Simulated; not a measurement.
# Sr2Mg2F8, a composed functional: a self-consistent calculation at fixed positions

Program: an electronic-structure code (development build), plane waves with its own PAW datasets. The cell is strained, with displaced atoms. It was generated, and needn't be a real material.

## Input

Lengths are in Å, energies in eV and positions fractional. Keys for the starting density, mixing and convergence are left out.

```yaml
crystal:
  lattice:
    - [3.902337, -0.016601, 0.013346]
    - [1.981715, -7.254762, 0.010522]
    - [-0.019112, 0.002995, -5.595478]
  atoms:
    - { symbol: Sr, position: [0.329317, 0.321323, 0.95025] }
    - { symbol: Sr, position: [0.710292, 0.674253, 0.465022] }
    - { symbol: Mg, position: [0.875317, 0.18783, 0.394804] }
    - { symbol: Mg, position: [0.093666, 0.8282, 0.895464] }
    - { symbol: F, position: [0.848036, 0.295643, 0.68464] }
    - { symbol: F, position: [0.182436, 0.677899, 0.18034] }
    - { symbol: F, position: [0.065962, 0.923499, 0.571382] }
    - { symbol: F, position: [0.975713, 0.053308, 0.068402] }
    - { symbol: F, position: [0.844646, 0.401875, 0.21104] }
    - { symbol: F, position: [0.212108, 0.592379, 0.725213] }
    - { symbol: F, position: [0.419891, 0.171002, 0.370941] }
    - { symbol: F, position: [0.638685, 0.826532, 0.89744] }
kpoints:
  mp_grid: { grid: [5, 3, 3], shift: [0.0, 0.0, 0.5] }
magnetization:
  spin_polarized: false
scf:
  occupations: { method: fermi_dirac }
  lower_state_search: "off"
hamiltonian:
  pseudopotentials: { kind: paw }
  xc: { exchange: pbe, correlation: lda }
basis:
  ecutwfc: 420
```

## Result

- Free energy: -17610.8878 eV per cell, -1467.5740 eV per atom (its zero depends on the PAW datasets)
- Energy extrapolated to zero smearing: -17610.8878 eV per cell
- Valence electrons: 96
- k-points at the start of the run: 23
- Spin: not polarised

Electrons near each atom are the smooth valence density's integral over a sphere (radii in Å: Sr 1.40, Mg 1.40, F 0.96). The spheres may overlap, only waves up to 11 Å⁻¹ are summed, and the values aren't ionic charges.

| Atom | Electrons |
|---|---|
| Sr 1 | 8.07 |
| Sr 2 | 8.03 |
| Mg 3 | 10.43 |
| Mg 4 | 10.57 |
| F 5 | 6.81 |
| F 6 | 6.78 |
| F 7 | 6.77 |
| F 8 | 6.78 |
| F 9 | 6.81 |
| F 10 | 6.80 |
| F 11 | 6.80 |
| F 12 | 6.81 |

Long-wave Fourier components of the smooth valence density, as its integral over the cell times exp(-iG·r), in electrons:

| h k l | d, Å | Re | Im |
|---|---|---|---|
| 0 1 0 | 7.246 | 3.10 | -0.10 |
| 0 0 1 | 5.595 | 1.43 | 0.10 |
| 0 1 -1 | 4.431 | 12.3 | 7.13 |
| 0 1 1 | 4.426 | -11.2 | 7.94 |
| 1 1 0 | 3.776 | 17.1 | 2.40 |
| 1 0 0 | 3.760 | 21.0 | 0.42 |
| 0 2 0 | 3.623 | -19.4 | 0.56 |
| 1 1 -1 | 3.140 | 5.42 | 7.27 |
| 1 0 -1 | 3.130 | -4.86 | -10.3 |
| 1 1 1 | 3.120 | -6.76 | 10.6 |
| 1 0 1 | 3.112 | 6.54 | -9.16 |
| 1 2 0 | 3.048 | -0.77 | -0.20 |
| 0 2 -1 | 3.043 | 16.9 | 15.1 |
| 0 2 1 | 3.040 | -13.0 | 14.0 |

This state isn't known to be the ground state.
